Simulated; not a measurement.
# KCdN3O6, r2SCAN: a self-consistent calculation at fixed positions

Program: an electronic-structure code (development build), plane waves with its own PAW datasets. The cell is disordered. It was generated, and needn't be a real material.

## Input

Lengths are in Å, energies in eV and positions fractional. Keys for the starting density, mixing and convergence are left out.

```yaml
crystal:
  lattice:
    - [6.092936, 0.242275, 1.075163]
    - [0.009578, 4.730148, -0.319722]
    - [1.039457, -0.392801, 6.143012]
  atoms:
    - { symbol: K, position: [0.58201, 0.192551, 0.193829] }
    - { symbol: Cd, position: [0.14531, 0.837141, 0.0308] }
    - { symbol: "N", position: [0.506953, 0.14945, 0.709691] }
    - { symbol: "N", position: [0.044457, 0.376147, 0.229663] }
    - { symbol: "N", position: [0.615896, 0.556199, 0.788408] }
    - { symbol: O, position: [0.694776, 0.727573, 0.450564] }
    - { symbol: O, position: [0.250343, 0.959157, 0.611084] }
    - { symbol: O, position: [0.99485, 0.852737, 0.484876] }
    - { symbol: O, position: [0.926779, 0.482159, 0.83695] }
    - { symbol: O, position: [0.262265, 0.491714, 0.649042] }
    - { symbol: O, position: [0.842539, 0.255005, 0.536551] }
kpoints:
  mp_grid: { grid: [3, 4, 3], shift: [0.5, 0.0, 0.5] }
magnetization:
  spin_polarized: false
scf:
  occupations: { method: fermi_dirac, width: 0.0253 }
  lower_state_search: "off"
hamiltonian:
  pseudopotentials: { kind: paw }
  xc: r2scan
basis:
  ecutwfc: 500
```

## Result

- Free energy: -14337.8315 eV per cell, -1303.4392 eV per atom (its zero depends on the PAW datasets)
- Energy extrapolated to zero smearing: -14337.8200 eV per cell
- Valence electrons: 80
- k-points at the start of the run: 19
- Spin: not polarised

Electrons near each atom are the smooth valence density's integral over a sphere (radii in Å: K 1.40, Cd 1.40, N 1.02, O 0.95). The spheres may overlap, only waves up to 11 Å⁻¹ are summed, and the values aren't ionic charges.

| Atom | Electrons |
|---|---|
| K 1 | 7.80 |
| Cd 2 | 18.32 |
| N 3 | 4.08 |
| N 4 | 4.17 |
| N 5 | 4.09 |
| O 6 | 5.18 |
| O 7 | 5.20 |
| O 8 | 5.14 |
| O 9 | 5.21 |
| O 10 | 5.16 |
| O 11 | 5.14 |

Long-wave Fourier components of the smooth valence density, as its integral over the cell times exp(-iG·r), in electrons:

| h k l | d, Å | Re | Im |
|---|---|---|---|
| 0 0 1 | 5.824 | -0.55 | 5.63 |
| 1 0 0 | 5.823 | 12.2 | -7.00 |
| 1 0 1 | 5.065 | 8.14 | -15.2 |
| 0 1 0 | 4.688 | 3.42 | 7.58 |
| 0 1 -1 | 3.946 | 2.47 | 14.0 |
| 1 1 0 | 3.797 | 12.0 | 1.99 |
| 1 0 -1 | 3.558 | 2.27 | -8.08 |
| 1 -1 1 | 3.549 | -9.96 | -12.5 |
| 1 -1 0 | 3.521 | -11.8 | -20.0 |
| 0 1 1 | 3.415 | 0.46 | -0.49 |
| 1 1 1 | 3.341 | 14.9 | 0.61 |
| 1 0 2 | 3.051 | 1.75 | -4.72 |
| 2 0 1 | 3.050 | -5.32 | -20.1 |
| 1 1 -1 | 3.042 | 3.77 | 3.20 |

This state isn't known to be the ground state.
